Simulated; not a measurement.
# Co2N4C2, PBE with spin-orbit coupling: a self-consistent calculation at fixed positions

Program: an electronic-structure code (development build), plane waves with its own PAW datasets. The cell is strained, with displaced atoms. It was generated, and needn't be a real material.

## Input

Lengths are in Å, energies in eV and positions fractional. Keys for the starting density, mixing and convergence are left out.

```yaml
crystal:
  lattice:
    - [1.586579, 2.859232, -0.066303]
    - [-1.570382, 2.84988, -0.012035]
    - [-0.158606, -0.132186, 9.544725]
  atoms:
    - { symbol: Co, position: [0.024476, 0.932909, 0.490749], spin: 3, spin_axis: [0.92901, -0.08803, -0.35944] }
    - { symbol: Co, position: [0.981479, 0.031444, 0.000516], spin: 3, spin_axis: [0.92901, -0.08803, -0.35944] }
    - { symbol: "N", position: [0.653177, 0.689741, 0.378203] }
    - { symbol: "N", position: [0.286278, 0.33334, 0.884017] }
    - { symbol: "N", position: [0.675405, 0.652974, 0.121052] }
    - { symbol: "N", position: [0.352374, 0.325313, 0.608068] }
    - { symbol: C, position: [0.70663, 0.64085, 0.252738] }
    - { symbol: C, position: [0.375456, 0.309825, 0.753513] }
kpoints:
  mp_grid: { grid: [6, 6, 2], shift: [0.5, 0.0, 0.5] }
magnetization:
  noncollinear: true
  spin_orbit: true
scf:
  occupations: { method: fermi_dirac }
hamiltonian:
  pseudopotentials: { kind: paw_fr }
  xc: pbe
basis:
  ecutwfc: 420
```

## Result

- Free energy: -12287.0315 eV per cell, -1535.8789 eV per atom (its zero depends on the PAW datasets)
- Energy extrapolated to zero smearing: -12286.9141 eV per cell
- Valence electrons: 62
- k-points at the start of the run: 72
- Spin: spinor wavefunctions
- Total spin moment of the cell: about (0.0, 0.0, -0.1) μB

Electrons near each atom are the smooth valence density's integral over a sphere (radii in Å: Co 1.39, N 1.02, C 1.06). The spheres may overlap, only waves up to 11 Å⁻¹ are summed, and the values aren't ionic charges. The spin moments are the program's own, under a smooth weight round each atom that overlaps its neighbours', so an atom can show some of a neighbour's spin and they needn't add up to the total.

| Atom | Electrons | Spin moment (x, y, z), μB |
|---|---|---|
| Co 1 | 16.56 | -1.09, 0.29, -1.80 |
| Co 2 | 16.44 | 1.10, -0.27, 1.78 |
| N 3 | 5.39 | -0.08, 0.02, -0.14 |
| N 4 | 5.20 | 0.06, -0.01, 0.10 |
| N 5 | 5.28 | 0.07, -0.02, 0.11 |
| N 6 | 5.02 | -0.08, 0.02, -0.14 |
| C 7 | 5.19 | 0.00, 0.00, 0.00 |
| C 8 | 4.57 | -0.01, 0.00, -0.01 |

Long-wave Fourier components of the smooth valence density, as the integral over the cell of the density times exp(-iG·r), in electrons:

| h k l | d, Å | Re | Im |
|---|---|---|---|
| 0 0 1 | 9.538 | -0.10 | -1.42 |
| 0 0 2 | 4.769 | 25.1 | 1.88 |
| 0 0 3 | 3.179 | -0.25 | -1.65 |
| 1 1 0 | 2.854 | 14.8 | 1.91 |
| 1 0 0 | 2.768 | 16.0 | -0.05 |
| 0 1 0 | 2.756 | 14.7 | 2.33 |
| 1 1 -1 | 2.755 | 10.0 | -4.29 |
| 1 1 1 | 2.714 | -9.98 | -5.23 |
| 1 0 -1 | 2.689 | -8.97 | 3.86 |
| 0 1 1 | 2.659 | 10.9 | -7.35 |
| 0 1 -1 | 2.636 | -10.1 | -7.23 |
| 1 0 1 | 2.628 | 11.1 | 2.00 |
| 1 1 -2 | 2.479 | 22.9 | 2.42 |
| 1 0 -2 | 2.439 | 22.1 | -3.16 |

This state isn't known to be the ground state.
